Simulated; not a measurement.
# Zr2N2Br2, a composed functional: a self-consistent calculation at fixed positions

Program: an electronic-structure code (development build), plane waves with its own PAW datasets. The cell is strained, with displaced atoms. It was generated, and needn't be a real material.

## Input

Lengths are in Å, energies in eV and positions fractional. Keys for the starting density, mixing and convergence are left out.

```yaml
crystal:
  lattice:
    - [4.100944, -0.022219, 0.021151]
    - [-0.019331, 3.575368, -0.107973]
    - [0.044711, -0.26235, 8.642844]
  atoms:
    - { symbol: Zr, position: [0.002157, 0.54204, 0.113712] }
    - { symbol: Zr, position: [0.489863, 0.986097, 0.882432] }
    - { symbol: "N", position: [0.002723, 0.999653, 0.953293] }
    - { symbol: "N", position: [0.480038, 0.473081, 0.038864] }
    - { symbol: Br, position: [0.99023, 0.027813, 0.34407] }
    - { symbol: Br, position: [0.495346, 0.496072, 0.651477] }
kpoints:
  mp_grid: { grid: [3, 3, 1], shift: [0, 0, 0] }
magnetization:
  spin_polarized: false
scf:
  occupations: { method: fermi_dirac }
hamiltonian:
  pseudopotentials: { kind: paw }
  xc:
    exchange: pbe
    correlation: pbe
    exx: { coeff: 0.366, omega: 0.295 }
basis:
  ecutwfc: 420
```

## Result

The hybrid ran on the mesh above. Its free energy and density were then corrected to a 5×5×2 mesh, by adding the change that a PBE run showed between the two meshes.

- Free energy: -14723.7230 eV per cell, -2453.9538 eV per atom (its zero depends on the PAW datasets)
- Valence electrons: 48
- k-points at the start of the run: 5
- Spin: not polarised

Electrons near each atom are the smooth valence density's integral over a sphere (radii in Å: Zr 1.40, N 1.02, Br 1.40). The spheres may overlap, only waves up to 11 Å⁻¹ are summed, and the values aren't ionic charges.

| Atom | Electrons |
|---|---|
| Zr 1 | 10.11 |
| Zr 2 | 10.15 |
| N 3 | 5.01 |
| N 4 | 5.02 |
| Br 5 | 6.20 |
| Br 6 | 6.20 |

Long-wave Fourier components of the smooth valence density, as its integral over the cell times exp(-iG·r), in electrons:

| h k l | d, Å | Re | Im |
|---|---|---|---|
| 0 0 1 | 8.631 | 18.2 | 0.33 |
| 0 0 2 | 4.315 | 6.17 | 0.32 |
| 1 0 0 | 4.101 | 0.04 | -1.08 |
| 1 0 1 | 3.718 | 0.64 | -14.8 |
| 1 0 -1 | 3.690 | -0.23 | 12.6 |
| 0 1 0 | 3.570 | 0.21 | 1.04 |
| 0 1 -1 | 3.372 | 0.04 | -3.28 |
| 0 1 1 | 3.231 | 0.28 | 6.11 |
| 1 0 2 | 2.987 | -0.15 | -3.16 |
| 1 0 -2 | 2.958 | 0.09 | 2.07 |
| 0 0 3 | 2.877 | 3.64 | 0.34 |
| 0 1 -2 | 2.836 | -1.49 | -18.9 |
| 1 -1 0 | 2.707 | 0.92 | -0.83 |
| 1 1 0 | 2.679 | 0.85 | 1.40 |

This state isn't known to be the ground state.
